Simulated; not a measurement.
# Yb2Au4, PBE: a self-consistent calculation at fixed positions

Program: an electronic-structure code (development build), plane waves with its own PAW datasets. The cell matches entry 1510478 of the Crystallography Open Database, at 1.008 times its volume per atom.

## Input

Lengths are in Å, energies in eV and positions fractional. Keys for the starting density, mixing and convergence are left out.

```yaml
crystal:
  lattice:
    - [0.0, 3.64020076, 0.0]
    - [1.82010038, -1.82010038, 4.45799242]
    - [-3.64020076, 0.0, 8.91598485]
  atoms:
    - { symbol: Yb, position: [0.0, 0.0, 0.0], spin: 0.0 }
    - { symbol: Yb, position: [0.5, 0.0, 0.5], spin: -3.16 }
    - { symbol: Au, position: [0.1625, 0.325, 0.1625], spin: 0.6 }
    - { symbol: Au, position: [0.6625, 0.325, 0.6625], spin: 0.6 }
    - { symbol: Au, position: [0.3375, 0.675, 0.3375], spin: 0.6 }
    - { symbol: Au, position: [0.8375, 0.675, 0.8375], spin: 0.6 }
kpoints:
  mp_grid: { grid: [6, 5, 3], shift: [0.0, 0.0, 0.0] }
magnetization:
  spin_polarized: true
scf:
  occupations: { method: fermi_dirac, width: 0.0186 }
  lower_state_search: "off"
hamiltonian:
  pseudopotentials: { kind: paw }
  xc: pbe
basis:
  ecutwfc: 420
```

## Result

- Free energy: -80191.3719 eV per cell, -13365.2286 eV per atom (its zero depends on the PAW datasets)
- Valence electrons: 124
- Spin: collinear
- Total spin moment of the cell: about -0.1 μB

Electrons near each atom are the smooth valence density's integral over a sphere (radii in Å: Yb 1.40, Au 1.40). The spheres may overlap, only waves up to 11 Å⁻¹ are summed, and the values aren't ionic charges. The spin moments are the program's own, from other spheres that don't overlap.

| Atom | Electrons | Spin moment, μB |
|---|---|---|
| Yb 1 | 22.16 | -0.07 |
| Yb 2 | 22.16 | -0.07 |
| Au 3 | 17.93 | 0.00 |
| Au 4 | 17.93 | 0.00 |
| Au 5 | 17.93 | 0.00 |
| Au 6 | 17.93 | 0.00 |

Long-wave Fourier components of the smooth valence density, as its integral over the cell times exp(-iG·r), in electrons:

| h k l | d, Å | Re | Im |
|---|---|---|---|
| 0 1 2 | 4.458 | 3.95 | 0.00 |
| 0 0 2 | 3.370 | 11.6 | 0.00 |
| 1 0 1 | 3.370 | 11.6 | 0.00 |
| 1 -1 -1 | 3.370 | 11.6 | 0.00 |
| 0 1 0 | 3.370 | 11.6 | 0.00 |
| 1 0 -1 | 2.574 | 69.9 | 0.00 |
| 1 -1 1 | 2.574 | 69.9 | 0.00 |
| 0 1 4 | 2.302 | 61.6 | 0.00 |
| 1 1 3 | 2.302 | 61.6 | 0.00 |
| 1 -2 -3 | 2.302 | 61.6 | 0.00 |
| 0 2 2 | 2.302 | 61.6 | 0.00 |
| 1 0 3 | 2.229 | 6.97 | 0.00 |
| 1 -1 -3 | 2.229 | 6.97 | 0.00 |
| 1 1 1 | 2.229 | 6.97 | 0.00 |

This state isn't known to be the ground state.
